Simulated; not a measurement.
# ErSi2, r2SCAN: a self-consistent calculation at fixed positions

Program: an electronic-structure code (development build), plane waves with its own PAW datasets. The cell is a known structure type with other elements put in, at an estimated volume. It was generated, and needn't be a real material.

## Input

Lengths are in Å, energies in eV and positions fractional. Keys for the starting density, mixing and convergence are left out.

```yaml
crystal:
  lattice:
    - [1.90288753, 3.29589737, 0.0]
    - [-1.90288753, 3.29589737, 0.0]
    - [0.0, 0.0, 4.13972549]
  atoms:
    - { symbol: Er, position: [0.0, 0.0, 0.0] }
    - { symbol: Si, position: [0.3333, 0.3334, 0.5] }
    - { symbol: Si, position: [0.6666, 0.6667, 0.5] }
kpoints:
  mp_grid: { grid: [6, 6, 4], shift: [0.0, 0.0, 0.5] }
magnetization:
  spin_polarized: false
scf:
  occupations: { method: methfessel_paxton, width: 0.1284 }
hamiltonian:
  pseudopotentials: { kind: paw }
  xc: r2scan
basis:
  ecutwfc: 500
```

## Result

- Free energy: -13376.1241 eV per cell, -4458.7080 eV per atom (its zero depends on the PAW datasets)
- Energy extrapolated to zero smearing: -13376.1135 eV per cell
- Valence electrons: 30
- k-points at the start of the run: 72 (the crystal's symmetry wasn't imposed)
- Spin: not polarised

Electrons near each atom are the smooth valence density's integral over a sphere (radii in Å: Er 1.40, Si 1.40). The spheres may overlap, only waves up to 11 Å⁻¹ are summed, and the values aren't ionic charges.

| Atom | Electrons |
|---|---|
| Er 1 | 20.12 |
| Si 2 | 3.99 |
| Si 3 | 3.99 |

Long-wave Fourier components of the smooth valence density, as its integral over the cell times exp(-iG·r), in electrons:

| h k l | d, Å | Re | Im |
|---|---|---|---|
| 0 0 1 | 4.140 | 13.1 | 0.00 |
| 0 1 0 | 3.296 | 14.0 | 0.00 |
| 1 0 0 | 3.296 | 14.0 | 0.00 |
| 1 1 0 | 3.296 | 14.0 | 0.00 |
| 0 1 1 | 2.579 | 13.7 | 0.00 |
| 0 1 -1 | 2.579 | 13.7 | 0.00 |
| 1 0 1 | 2.579 | 13.7 | 0.00 |
| 1 0 -1 | 2.579 | 13.7 | 0.00 |
| 1 1 1 | 2.579 | 13.7 | 0.00 |
| 1 1 -1 | 2.579 | 13.7 | 0.00 |
| 0 0 2 | 2.070 | 10.8 | 0.00 |
| 1 -1 0 | 1.903 | 9.50 | 0.00 |
| 1 2 0 | 1.903 | 9.50 | 0.00 |
| 2 1 0 | 1.903 | 9.50 | 0.00 |

This state isn't known to be the ground state.
